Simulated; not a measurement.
# NaBr6CeCs, a composed functional: a self-consistent calculation at fixed positions

Program: an electronic-structure code (development build), plane waves with its own PAW datasets. The cell is a crystal's, with a point defect. It was generated, and needn't be a real material.

## Input

Lengths are in Å, energies in eV and positions fractional. Keys for the starting density, mixing and convergence are left out.

```yaml
crystal:
  lattice:
    - [0.022269, 5.73574, 5.689802]
    - [5.699046, 0.037985, 5.674087]
    - [5.705998, 5.726977, 0.031033]
  atoms:
    - { symbol: Na, position: [0.537677, 0.475818, 0.485199] }
    - { symbol: Br, position: [0.784626, 0.220162, 0.258652] }
    - { symbol: Br, position: [0.196182, 0.769806, 0.258197] }
    - { symbol: Br, position: [0.233812, 0.721996, 0.727906] }
    - { symbol: Br, position: [0.76616, 0.224524, 0.76607] }
    - { symbol: Br, position: [0.247767, 0.267255, 0.741214] }
    - { symbol: Br, position: [0.758385, 0.781265, 0.263247] }
    - { symbol: Ce, position: [0.996011, 0.971409, 0.968454] }
    - { symbol: Cs, position: [0.692858, 0.763498, 0.778088] }
kpoints:
  mp_grid: { grid: [3, 3, 3], shift: [0.0, 0.5, 0.5] }
magnetization:
  spin_polarized: false
scf:
  occupations: { method: cold, width: 0.1765 }
  lower_state_search: "off"
hamiltonian:
  pseudopotentials: { kind: paw }
  xc:
    exchange: { pbe: { weight: 1.0, kappa: 1.144, mu: 0.1895 } }
    correlation: pbe
basis:
  ecutwfc: 420
```

## Result

- Free energy: -30311.4893 eV per cell, -3367.9433 eV per atom (its zero depends on the PAW datasets)
- Energy extrapolated to zero smearing: -30311.4893 eV per cell
- Valence electrons: 72
- k-points at the start of the run: 14
- Spin: not polarised

Electrons near each atom are the smooth valence density's integral over a sphere (radii in Å: Na 1.40, Br 1.40, Ce 1.40, Cs 1.40). The spheres may overlap, only waves up to 11 Å⁻¹ are summed, and the values aren't ionic charges.

| Atom | Electrons |
|---|---|
| Na 1 | 8.26 |
| Br 2 | 6.07 |
| Br 3 | 6.07 |
| Br 4 | 6.10 |
| Br 5 | 6.21 |
| Br 6 | 6.05 |
| Br 7 | 6.19 |
| Ce 8 | 9.43 |
| Cs 9 | 6.68 |

Long-wave Fourier components of the smooth valence density, as its integral over the cell times exp(-iG·r), in electrons:

| h k l | d, Å | Re | Im |
|---|---|---|---|
| 1 1 1 | 6.605 | 1.18 | -4.15 |
| 1 0 0 | 6.571 | 3.93 | 8.46 |
| 0 0 1 | 6.557 | 0.63 | 7.55 |
| 0 1 0 | 6.547 | 4.02 | 6.94 |
| 1 0 1 | 5.712 | 21.2 | -1.35 |
| 0 1 1 | 5.691 | 20.6 | 1.85 |
| 1 1 0 | 5.666 | 21.2 | 4.21 |
| 1 1 2 | 4.042 | 9.11 | 0.94 |
| 2 1 1 | 4.039 | 8.89 | 4.41 |
| 1 -1 0 | 4.021 | 9.77 | 0.57 |
| 1 2 1 | 4.021 | 10.0 | 5.61 |
| 1 0 -1 | 4.010 | 8.50 | 1.46 |
| 0 1 -1 | 4.006 | 10.1 | 2.36 |
| 2 1 2 | 3.454 | -7.74 | 6.86 |

This state isn't known to be the ground state.
